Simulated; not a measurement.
# Yb3Ir3Tl3, PBE: a self-consistent calculation at fixed positions

Program: an electronic-structure code (development build), plane waves with its own PAW datasets. The cell is a known structure type with other elements put in, then strained and with its atoms displaced. It was generated, and needn't be a real material.

## Input

Lengths are in Å, energies in eV and positions fractional. Keys for the starting density, mixing and convergence are left out.

```yaml
crystal:
  lattice:
    - [3.987951, 6.590404, -0.040865]
    - [-3.853685, 6.512886, -0.207308]
    - [0.084073, -0.072374, 3.858354]
  atoms:
    - { symbol: Yb, position: [0.587547, 0.412981, 0.495185] }
    - { symbol: Yb, position: [0.410412, 0.00758, 0.495137] }
    - { symbol: Yb, position: [0.005763, 0.587466, 0.500377] }
    - { symbol: Ir, position: [0.994019, 0.006997, 0.493322] }
    - { symbol: Ir, position: [0.334848, 0.336603, 0.993927] }
    - { symbol: Ir, position: [0.667337, 0.660012, 0.01141] }
    - { symbol: Tl, position: [0.245022, 0.753883, 0.999361] }
    - { symbol: Tl, position: [0.753688, 0.999573, 0.997273] }
    - { symbol: Tl, position: [0.0006, 0.243423, 0.008827] }
kpoints:
  mp_grid: { grid: [3, 3, 5], shift: [0.0, 0.5, 0.5] }
magnetization:
  spin_polarized: false
scf:
  occupations: { method: fermi_dirac }
  lower_state_search: "off"
hamiltonian:
  pseudopotentials: { kind: paw }
  xc: pbe
basis:
  ecutwfc: 420
```

## Result

- Free energy: -111525.6208 eV per cell, -12391.7356 eV per atom (its zero depends on the PAW datasets)
- Energy extrapolated to zero smearing: -111525.3865 eV per cell
- Valence electrons: 162
- k-points at the start of the run: 23
- Spin: not polarised

Electrons near each atom are the smooth valence density's integral over a sphere (radii in Å: Yb 1.40, Ir 1.40, Tl 1.40). The spheres may overlap, only waves up to 11 Å⁻¹ are summed, and the values aren't ionic charges.

| Atom | Electrons |
|---|---|
| Yb 1 | 22.07 |
| Yb 2 | 22.04 |
| Yb 3 | 22.04 |
| Ir 4 | 16.15 |
| Ir 5 | 15.91 |
| Ir 6 | 15.87 |
| Tl 7 | 11.46 |
| Tl 8 | 11.49 |
| Tl 9 | 11.51 |

Long-wave Fourier components of the smooth valence density, as its integral over the cell times exp(-iG·r), in electrons:

| h k l | d, Å | Re | Im |
|---|---|---|---|
| 1 0 0 | 6.787 | -3.51 | -0.39 |
| 0 1 0 | 6.661 | -4.34 | -1.80 |
| 1 1 0 | 6.547 | -2.61 | 1.16 |
| 1 -1 0 | 3.917 | 5.84 | -19.1 |
| 0 0 1 | 3.854 | -17.7 | -2.32 |
| 2 1 0 | 3.848 | 6.56 | 20.4 |
| 1 2 0 | 3.779 | 3.54 | -18.5 |
| 0 1 -1 | 3.421 | -2.48 | 1.44 |
| 2 0 0 | 3.394 | 25.3 | -0.27 |
| 1 1 -1 | 3.378 | 0.86 | -0.51 |
| 1 0 1 | 3.377 | -0.95 | 0.65 |
| 0 2 0 | 3.330 | 26.8 | -3.08 |
| 1 0 -1 | 3.326 | -2.81 | 0.20 |
| 2 2 0 | 3.273 | 24.0 | -1.61 |

This state isn't known to be the ground state.
